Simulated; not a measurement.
# O6Ni2Os2, r2SCAN: a self-consistent calculation at fixed positions

Program: an electronic-structure code (development build), plane waves with its own PAW datasets. The cell is a known structure type with other elements put in, at an estimated volume. It was generated, and needn't be a real material.

## Input

Lengths are in Å, energies in eV and positions fractional. Keys for the starting density, mixing and convergence are left out.

```yaml
crystal:
  lattice:
    - [2.23060707, 3.86352119, 0.0]
    - [-2.23060707, 3.86352119, 0.0]
    - [0.0, -2.57568013, 4.21780908]
  atoms:
    - { symbol: O, position: [0.5621, 0.9537, 0.7248] }
    - { symbol: O, position: [0.209, 0.5621, 0.7248] }
    - { symbol: O, position: [0.9537, 0.209, 0.7248] }
    - { symbol: O, position: [0.4379, 0.0463, 0.2752] }
    - { symbol: O, position: [0.791, 0.4379, 0.2752] }
    - { symbol: O, position: [0.0463, 0.791, 0.2752] }
    - { symbol: Ni, position: [0.3586, 0.3586, 0.0758] }
    - { symbol: Ni, position: [0.6414, 0.6414, 0.9242] }
    - { symbol: Os, position: [0.157, 0.157, 0.471] }
    - { symbol: Os, position: [0.843, 0.843, 0.529] }
kpoints:
  mp_grid: { grid: [5, 5, 4], shift: [0.0, 0.0, 0.0] }
magnetization:
  spin_polarized: false
scf:
  occupations: { method: fermi_dirac, width: 0.0125 }
  lower_state_search: "off"
hamiltonian:
  pseudopotentials: { kind: paw }
  xc: r2scan
basis:
  ecutwfc: 500
```

## Result

- Free energy: -37868.6150 eV per cell, -3786.8615 eV per atom (its zero depends on the PAW datasets)
- Energy extrapolated to zero smearing: -37868.6133 eV per cell
- Valence electrons: 104
- k-points at the start of the run: 51
- Spin: not polarised

Electrons near each atom are the smooth valence density's integral over a sphere (radii in Å: O 0.95, Ni 1.38, Os 1.40). The spheres may overlap, only waves up to 11 Å⁻¹ are summed, and the values aren't ionic charges.

| Atom | Electrons |
|---|---|
| O 1 | 6.40 |
| O 2 | 6.40 |
| O 3 | 6.40 |
| O 4 | 6.40 |
| O 5 | 6.40 |
| O 6 | 6.40 |
| Ni 7 | 19.02 |
| Ni 8 | 19.02 |
| Os 9 | 19.77 |
| Os 10 | 19.77 |

Long-wave Fourier components of the smooth valence density, as its integral over the cell times exp(-iG·r), in electrons:

| h k l | d, Å | Re | Im |
|---|---|---|---|
| 0 0 1 | 4.218 | -0.42 | 0.00 |
| 1 0 0 | 3.695 | -4.00 | 0.00 |
| 0 1 0 | 3.695 | -4.00 | 0.00 |
| 1 1 -1 | 3.695 | -4.00 | 0.00 |
| 1 0 -1 | 3.297 | -16.7 | 0.00 |
| 0 1 -1 | 3.297 | -16.7 | 0.00 |
| 1 1 0 | 3.297 | -16.7 | 0.00 |
| 1 0 1 | 2.448 | -30.5 | 0.00 |
| 0 1 1 | 2.448 | -30.5 | 0.00 |
| 1 1 -2 | 2.448 | -30.5 | 0.00 |
| 1 -1 0 | 2.231 | 25.7 | 0.00 |
| 2 1 -1 | 2.231 | 25.7 | 0.00 |
| 1 2 -1 | 2.231 | 25.7 | 0.00 |
| 1 0 -2 | 2.117 | 7.30 | 0.00 |

This state isn't known to be the ground state.
